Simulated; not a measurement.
# PdPtF6, a composed functional: a self-consistent calculation at fixed positions

Program: an electronic-structure code (development build), plane waves with its own PAW datasets. The cell is strained, with displaced atoms. It was generated, and needn't be a real material.

## Input

Lengths are in Å, energies in eV and positions fractional. Keys for the starting density, mixing and convergence are left out.

```yaml
crystal:
  lattice:
    - [5.016724, 0.000176, -0.000377]
    - [-2.508209, 4.347755, 0.001]
    - [-0.000459, -2.897671, 4.7541]
  atoms:
    - { symbol: Pd, position: [0.997421, 0.01681, 0.992679] }
    - { symbol: Pt, position: [0.522486, 0.052155, 0.537216] }
    - { symbol: F, position: [0.267743, 0.178144, 0.75139] }
    - { symbol: F, position: [0.574079, 0.830901, 0.731412] }
    - { symbol: F, position: [0.876425, 0.410171, 0.736652] }
    - { symbol: F, position: [0.745808, 0.844061, 0.242119] }
    - { symbol: F, position: [0.410186, 0.142652, 0.272004] }
    - { symbol: F, position: [0.125568, 0.542892, 0.306662] }
kpoints:
  mp_grid: { grid: [4, 5, 4], shift: [0.5, 0.0, 0.5] }
magnetization:
  spin_polarized: false
scf:
  occupations: { method: gaussian, width: 0.0823 }
  lower_state_search: "off"
hamiltonian:
  pseudopotentials: { kind: paw }
  xc:
    exchange: { pbe: { weight: 1.0, kappa: 0.745, mu: 0.2272 } }
    correlation: pbe
basis:
  ecutwfc: 420
```

## Result

- Free energy: -24352.7265 eV per cell, -3044.0908 eV per atom (its zero depends on the PAW datasets)
- Energy extrapolated to zero smearing: -24352.7086 eV per cell
- Valence electrons: 78
- k-points at the start of the run: 40
- Spin: not polarised

Electrons near each atom are the smooth valence density's integral over a sphere (radii in Å: Pd 1.40, Pt 1.40, F 0.96). The spheres may overlap, only waves up to 11 Å⁻¹ are summed, and the values aren't ionic charges.

| Atom | Electrons |
|---|---|
| Pd 1 | 17.09 |
| Pt 2 | 18.38 |
| F 3 | 6.74 |
| F 4 | 6.71 |
| F 5 | 7.02 |
| F 6 | 6.64 |
| F 7 | 6.72 |
| F 8 | 6.70 |

Long-wave Fourier components of the smooth valence density, as the integral over the cell of the density times exp(-iG·r), in electrons:

| h k l | d, Å | Re | Im |
|---|---|---|---|
| 0 0 1 | 4.755 | -3.04 | 4.19 |
| 0 1 -1 | 4.159 | -2.90 | 0.22 |
| 1 -1 0 | 4.157 | -1.27 | 1.36 |
| 1 0 0 | 4.157 | -1.98 | 1.50 |
| 0 1 0 | 3.713 | 26.5 | -6.75 |
| 1 0 -1 | 3.711 | 27.0 | 2.81 |
| 1 -1 1 | 3.710 | 26.9 | 0.62 |
| 1 -1 -1 | 2.757 | 22.9 | 4.53 |
| 0 1 -2 | 2.757 | 16.4 | 3.26 |
| 1 0 1 | 2.757 | 17.6 | -2.04 |
| 1 1 -1 | 2.510 | 3.08 | -5.49 |
| 1 -2 1 | 2.510 | 5.60 | 6.20 |
| 2 -1 0 | 2.508 | 4.73 | 2.40 |
| 0 1 1 | 2.386 | 7.77 | 3.02 |

This state isn't known to be the ground state.
